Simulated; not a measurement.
# CrNa7F8, PBE: a self-consistent calculation at fixed positions

Program: an electronic-structure code (development build), plane waves with its own PAW datasets. The cell is a crystal's, with a point defect. It was generated, and needn't be a real material.

## Input

Lengths are in Å, energies in eV and positions fractional. Keys for the starting density, mixing and convergence are left out.

```yaml
crystal:
  lattice:
    - [0.0, 4.65665161, 4.65665161]
    - [4.65665161, 0.0, 4.65665161]
    - [4.65665161, 4.65665161, 0.0]
  atoms:
    - { symbol: Cr, position: [0.0, 0.0, 0.0], spin: 4.0 }
    - { symbol: Na, position: [0.0, 0.0, 0.5] }
    - { symbol: Na, position: [0.0, 0.5, 0.0] }
    - { symbol: Na, position: [0.0, 0.5, 0.5] }
    - { symbol: Na, position: [0.5, 0.0, 0.0] }
    - { symbol: Na, position: [0.5, 0.0, 0.5] }
    - { symbol: Na, position: [0.5, 0.5, 0.0] }
    - { symbol: Na, position: [0.5, 0.5, 0.5] }
    - { symbol: F, position: [0.25, 0.25, 0.25] }
    - { symbol: F, position: [0.25, 0.25, 0.75] }
    - { symbol: F, position: [0.25, 0.75, 0.25] }
    - { symbol: F, position: [0.25, 0.75, 0.75] }
    - { symbol: F, position: [0.75, 0.25, 0.25] }
    - { symbol: F, position: [0.75, 0.25, 0.75] }
    - { symbol: F, position: [0.75, 0.75, 0.25] }
    - { symbol: F, position: [0.75, 0.75, 0.75] }
kpoints:
  mp_grid: { grid: [4, 4, 4], shift: [0.0, 0.0, 0.0] }
magnetization:
  spin_polarized: true
scf:
  occupations: { method: gaussian, width: 0.0762 }
hamiltonian:
  pseudopotentials: { kind: paw }
  xc: pbe
basis:
  ecutwfc: 420
total_charge: 1
```

## Result

- Free energy: -20272.8089 eV per cell, -1267.0506 eV per atom (its zero depends on the PAW datasets)
- Energy extrapolated to zero smearing: -20272.7914 eV per cell
- Valence electrons: 132
- k-points at the start of the run: 8
- Spin: collinear
- Total spin moment of the cell: about 4.0 μB

Electrons near each atom are the smooth valence density's integral over a sphere (radii in Å: Cr 1.40, Na 1.40, F 0.96). The spheres may overlap, only waves up to 11 Å⁻¹ are summed, and the values aren't ionic charges. The spin moments are the program's own, from other spheres that don't overlap.

| Atom | Electrons | Spin moment, μB |
|---|---|---|
| Cr 1 | 12.61 | 3.44 |
| Na 2 | 8.42 | 0.00 |
| Na 3 | 8.42 | 0.00 |
| Na 4 | 8.42 | 0.00 |
| Na 5 | 8.42 | 0.00 |
| Na 6 | 8.42 | 0.00 |
| Na 7 | 8.42 | 0.00 |
| Na 8 | 8.39 | 0.00 |
| F 9 | 6.71 | 0.00 |
| F 10 | 6.69 | 0.01 |
| F 11 | 6.69 | 0.01 |
| F 12 | 6.69 | 0.01 |
| F 13 | 6.69 | 0.01 |
| F 14 | 6.69 | 0.01 |
| F 15 | 6.69 | 0.01 |
| F 16 | 6.71 | 0.00 |

Long-wave Fourier components of the smooth valence density, as its integral over the cell times exp(-iG·r), in electrons:

| h k l | d, Å | Re | Im |
|---|---|---|---|
| 0 0 1 | 5.377 | 3.96 | 0.00 |
| 0 1 0 | 5.377 | 3.96 | 0.00 |
| 1 0 0 | 5.377 | 3.96 | 0.00 |
| 1 1 1 | 5.377 | 3.96 | 0.00 |
| 0 1 1 | 4.657 | 3.53 | 0.00 |
| 1 0 1 | 4.657 | 3.53 | 0.00 |
| 1 1 0 | 4.657 | 3.53 | 0.00 |
| 0 1 -1 | 3.293 | 2.96 | 0.00 |
| 1 0 -1 | 3.293 | 2.96 | 0.00 |
| 1 1 2 | 3.293 | 2.96 | 0.00 |
| 1 2 1 | 3.293 | 2.96 | 0.00 |
| 1 -1 0 | 3.293 | 2.96 | 0.00 |
| 2 1 1 | 3.293 | 2.96 | 0.00 |
| 0 1 2 | 2.808 | 2.46 | 0.00 |

This state isn't known to be the ground state.
